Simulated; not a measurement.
# CeCuGa3F6ZnPd, PBE: a self-consistent calculation at fixed positions

Program: an electronic-structure code (development build), plane waves with its own PAW datasets. The cell is a stack of two films. It was generated, and needn't be a real material.

## Input

Lengths are in Å, energies in eV and positions fractional. Keys for the starting density, mixing and convergence are left out.

```yaml
crystal:
  lattice:
    - [5.731702, -0.009658, 0.06544]
    - [2.069285, 4.187056, -0.130532]
    - [0.105121, -0.328978, 9.045762]
  atoms:
    - { symbol: Ce, position: [0.613183, 0.08957, 0.059785] }
    - { symbol: Cu, position: [0.981868, 0.414764, 0.244389] }
    - { symbol: Ga, position: [0.195555, 0.810522, 0.192148] }
    - { symbol: Ga, position: [0.309617, 0.261489, 0.420914] }
    - { symbol: Ga, position: [0.541639, 0.675506, 0.343244] }
    - { symbol: F, position: [0.392173, 0.841544, 0.832627] }
    - { symbol: F, position: [0.051583, 0.431901, 0.825849] }
    - { symbol: F, position: [0.758592, 0.093067, 0.833949] }
    - { symbol: F, position: [0.10834, 0.719973, 0.558195] }
    - { symbol: F, position: [0.439713, 0.143025, 0.552464] }
    - { symbol: F, position: [0.698593, 0.478191, 0.579326] }
    - { symbol: Zn, position: [0.748347, 0.770925, 0.692758] }
    - { symbol: Pd, position: [0.089907, 0.121668, 0.926374] }
kpoints:
  mp_grid: { grid: [4, 4, 2], shift: [0.0, 0.0, 0.5] }
magnetization:
  spin_polarized: false
scf:
  occupations: { method: fermi_dirac }
  lower_state_search: "off"
hamiltonian:
  pseudopotentials: { kind: paw }
  xc: pbe
basis:
  ecutwfc: 420
```

## Result

- Free energy: -39686.2744 eV per cell, -3052.7903 eV per atom (its zero depends on the PAW datasets)
- Energy extrapolated to zero smearing: -39686.1214 eV per cell
- Valence electrons: 142
- k-points at the start of the run: 16
- Spin: not polarised

Electrons near each atom are the smooth valence density's integral over a sphere (radii in Å: Ce 1.40, Cu 1.40, Ga 1.40, F 0.96, Zn 1.40, Pd 1.40). The spheres may overlap, only waves up to 11 Å⁻¹ are summed, and the values aren't ionic charges.

| Atom | Electrons |
|---|---|
| Ce 1 | 9.26 |
| Cu 2 | 18.48 |
| Ga 3 | 12.07 |
| Ga 4 | 14.37 |
| Ga 5 | 12.01 |
| F 6 | 6.78 |
| F 7 | 6.89 |
| F 8 | 6.75 |
| F 9 | 6.63 |
| F 10 | 7.06 |
| F 11 | 6.70 |
| Zn 12 | 11.55 |
| Pd 13 | 18.37 |

Long-wave Fourier components of the smooth valence density, as its integral over the cell times exp(-iG·r), in electrons:

| h k l | d, Å | Re | Im |
|---|---|---|---|
| 0 0 1 | 9.026 | -0.51 | -5.86 |
| 1 0 0 | 5.137 | 11.1 | -8.69 |
| 1 0 1 | 4.570 | 5.13 | -3.14 |
| 0 0 2 | 4.513 | -13.3 | 12.9 |
| 1 0 -1 | 4.366 | 34.6 | 0.40 |
| 1 1 0 | 4.311 | -19.5 | -21.0 |
| 0 1 0 | 4.182 | 1.01 | -3.87 |
| 1 1 -1 | 3.937 | 21.7 | -7.62 |
| 0 1 -1 | 3.905 | 23.9 | -26.9 |
| 1 1 1 | 3.844 | 5.70 | -11.0 |
| 0 1 1 | 3.693 | 19.4 | 9.39 |
| 1 0 2 | 3.483 | -1.52 | -10.8 |
| 1 0 -2 | 3.305 | -27.9 | -9.31 |
| 0 1 -2 | 3.186 | 0.57 | -23.3 |

This state isn't known to be the ground state.
